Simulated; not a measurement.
# V2Cl4, r2SCAN: a self-consistent calculation at fixed positions

Program: an electronic-structure code (development build), plane waves with its own PAW datasets. The cell is a known structure type with other elements put in, at an estimated volume. It was generated, and needn't be a real material.

## Input

Lengths are in Å, energies in eV and positions fractional. Keys for the starting density, mixing and convergence are left out.

```yaml
crystal:
  lattice:
    - [5.972505, 0.0, 0.0]
    - [0.0, 5.972505, 0.0]
    - [0.0, 0.0, 4.078164]
  atoms:
    - { symbol: V, position: [0.0, 0.0, 0.0], spin: 2.0 }
    - { symbol: V, position: [0.5, 0.5, 0.5], spin: 2.0 }
    - { symbol: Cl, position: [0.302, 0.302, 0.0] }
    - { symbol: Cl, position: [0.198, 0.802, 0.5] }
    - { symbol: Cl, position: [0.698, 0.698, 0.0] }
    - { symbol: Cl, position: [0.802, 0.198, 0.5] }
kpoints:
  mp_grid: { grid: [3, 3, 5], shift: [0.0, 0.0, 0.5] }
magnetization:
  spin_polarized: true
scf:
  occupations: { method: methfessel_paxton, width: 0.0343 }
hamiltonian:
  pseudopotentials: { kind: paw }
  xc: r2scan
basis:
  ecutwfc: 500
```

## Result

- Free energy: -10177.7615 eV per cell, -1696.2936 eV per atom (its zero depends on the PAW datasets)
- Energy extrapolated to zero smearing: -10177.7615 eV per cell
- Valence electrons: 54
- k-points at the start of the run: 9
- Spin: collinear
- Total spin moment of the cell: about 6.0 μB

Electrons near each atom are the smooth valence density's integral over a sphere (radii in Å: V 1.40, Cl 1.28). The spheres may overlap, only waves up to 11 Å⁻¹ are summed, and the values aren't ionic charges. The spin moments are the program's own, from other spheres that don't overlap.

| Atom | Electrons | Spin moment, μB |
|---|---|---|
| V 1 | 11.66 | 2.57 |
| V 2 | 11.66 | 2.57 |
| Cl 3 | 6.25 | -0.01 |
| Cl 4 | 6.25 | -0.01 |
| Cl 5 | 6.25 | -0.01 |
| Cl 6 | 6.25 | -0.01 |

Long-wave Fourier components of the smooth valence density, as the integral over the cell of the density times exp(-iG·r), in electrons:

| h k l | d, Å | Re | Im |
|---|---|---|---|
| 1 1 0 | 4.223 | 21.8 | 0.00 |
| 1 -1 0 | 4.223 | 21.8 | 0.00 |
| 0 1 1 | 3.368 | 12.6 | 0.00 |
| 0 1 -1 | 3.368 | 12.6 | 0.00 |
| 1 0 1 | 3.368 | 12.6 | 0.00 |
| 1 0 -1 | 3.368 | 12.6 | 0.00 |
| 0 2 0 | 2.986 | 5.63 | 0.00 |
| 2 0 0 | 2.986 | 5.63 | 0.00 |
| 1 1 1 | 2.934 | -12.2 | 0.00 |
| 1 1 -1 | 2.934 | -12.2 | 0.00 |
| 1 -1 1 | 2.934 | 12.2 | 0.00 |
| 1 -1 -1 | 2.934 | 12.2 | 0.00 |
| 1 2 0 | 2.671 | 6.68 | 0.00 |
| 1 -2 0 | 2.671 | -6.68 | 0.00 |

This state isn't known to be the ground state.
